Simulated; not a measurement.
# Pr2Ir4, LDA: a self-consistent calculation at fixed positions

Program: an electronic-structure code (development build), plane waves with its own PAW datasets. The cell is a known structure type with other elements put in, at an estimated volume. It was generated, and needn't be a real material.

## Input

Lengths are in Å, energies in eV and positions fractional. Keys for the starting density, mixing and convergence are left out.

```yaml
crystal:
  lattice:
    - [0.0, 3.996139, 3.996139]
    - [3.996139, 0.0, 3.996139]
    - [3.996139, 3.996139, 0.0]
  atoms:
    - { symbol: Pr, position: [0.0, 0.0, 0.0] }
    - { symbol: Pr, position: [0.25, 0.25, 0.25] }
    - { symbol: Ir, position: [0.625, 0.625, 0.625] }
    - { symbol: Ir, position: [0.125, 0.625, 0.625] }
    - { symbol: Ir, position: [0.625, 0.625, 0.125] }
    - { symbol: Ir, position: [0.625, 0.125, 0.625] }
kpoints:
  mp_grid: { grid: [4, 4, 4], shift: [0.0, 0.0, 0.0] }
magnetization:
  spin_polarized: false
scf:
  occupations: { method: fermi_dirac }
  lower_state_search: "off"
hamiltonian:
  pseudopotentials: { kind: paw }
  xc: lda
basis:
  ecutwfc: 420
```

## Result

- Free energy: -60159.2273 eV per cell, -10026.5379 eV per atom (its zero depends on the PAW datasets)
- Energy extrapolated to zero smearing: -60158.8040 eV per cell
- Valence electrons: 94
- k-points at the start of the run: 8
- Spin: not polarised

Electrons near each atom are the smooth valence density's integral over a sphere (radii in Å: Pr 1.40, Ir 1.40). The spheres may overlap, only waves up to 11 Å⁻¹ are summed, and the values aren't ionic charges.

| Atom | Electrons |
|---|---|
| Pr 1 | 10.39 |
| Pr 2 | 10.39 |
| Ir 3 | 15.80 |
| Ir 4 | 15.80 |
| Ir 5 | 15.80 |
| Ir 6 | 15.80 |

Long-wave Fourier components of the smooth valence density, as its integral over the cell times exp(-iG·r), in electrons:

| h k l | d, Å | Re | Im |
|---|---|---|---|
| 0 0 1 | 4.614 | -10.2 | 10.2 |
| 0 1 0 | 4.614 | -10.2 | 10.2 |
| 1 0 0 | 4.614 | -10.2 | 10.2 |
| 1 1 1 | 4.614 | -10.2 | -10.2 |
| 1 1 2 | 2.826 | 10.0 | 0.00 |
| 1 -1 0 | 2.826 | 10.0 | 0.00 |
| 0 1 -1 | 2.826 | 10.0 | 0.00 |
| 1 0 -1 | 2.826 | 10.0 | 0.00 |
| 1 2 1 | 2.826 | 10.0 | 0.00 |
| 2 1 1 | 2.826 | 10.0 | 0.00 |
| 1 2 2 | 2.410 | 14.7 | -14.7 |
| 1 -1 1 | 2.410 | 14.7 | -14.7 |
| 1 -1 -1 | 2.410 | 14.7 | 14.7 |
| 2 1 2 | 2.410 | 14.7 | -14.7 |

This state isn't known to be the ground state.
